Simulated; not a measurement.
# B2Lu, BLYP: a self-consistent calculation at fixed positions

Program: an electronic-structure code (development build), plane waves with its own PAW datasets. The cell matches entry 1510749 of the Crystallography Open Database, at 0.980 times its volume per atom.

## Input

Lengths are in Å, energies in eV and positions fractional. Keys for the starting density, mixing and convergence are left out.

```yaml
crystal:
  lattice:
    - [3.22190322, 0.0, 0.0]
    - [-1.61095161, 2.79025042, 0.0]
    - [0.0, 0.0, 3.68062866]
  atoms:
    - { symbol: B, position: [0.3333, 0.6667, 0.5] }
    - { symbol: B, position: [0.6666, 0.3333, 0.5] }
    - { symbol: Lu, position: [0.0, 0.0, 0.0] }
kpoints:
  mp_grid: { grid: [6, 6, 5], shift: [0.0, 0.0, 0.5] }
magnetization:
  spin_polarized: false
scf:
  occupations: { method: fermi_dirac, width: 0.0375 }
  lower_state_search: "off"
hamiltonian:
  pseudopotentials: { kind: paw }
  xc: blyp
basis:
  ecutwfc: 420
```

## Result

- Free energy: -15070.2945 eV per cell, -5023.4315 eV per atom (its zero depends on the PAW datasets)
- Energy extrapolated to zero smearing: -15070.2930 eV per cell
- Valence electrons: 31
- k-points at the start of the run: 39
- Spin: not polarised

Electrons near each atom are the smooth valence density's integral over a sphere (radii in Å: B 1.15, Lu 1.40). The spheres may overlap, only waves up to 11 Å⁻¹ are summed, and the values aren't ionic charges.

| Atom | Electrons |
|---|---|
| B 1 | 3.12 |
| B 2 | 3.12 |
| Lu 3 | 23.25 |

Long-wave Fourier components of the smooth valence density, as its integral over the cell times exp(-iG·r), in electrons:

| h k l | d, Å | Re | Im |
|---|---|---|---|
| 0 0 1 | 3.681 | 15.5 | 0.00 |
| 0 1 0 | 2.790 | 15.1 | 0.00 |
| 1 0 0 | 2.790 | 15.1 | 0.00 |
| 1 -1 0 | 2.790 | 15.1 | 0.00 |
| 0 1 1 | 2.224 | 14.7 | 0.00 |
| 0 1 -1 | 2.224 | 14.7 | 0.00 |
| 1 0 1 | 2.224 | 14.7 | 0.00 |
| 1 0 -1 | 2.224 | 14.7 | 0.00 |
| 1 -1 1 | 2.224 | 14.7 | 0.00 |
| 1 -1 -1 | 2.224 | 14.7 | 0.00 |
| 0 0 2 | 1.840 | 12.1 | 0.00 |
| 1 1 0 | 1.611 | 9.76 | 0.00 |
| 1 -2 0 | 1.611 | 9.76 | 0.00 |
| 2 -1 0 | 1.611 | 9.76 | 0.00 |

This state isn't known to be the ground state.
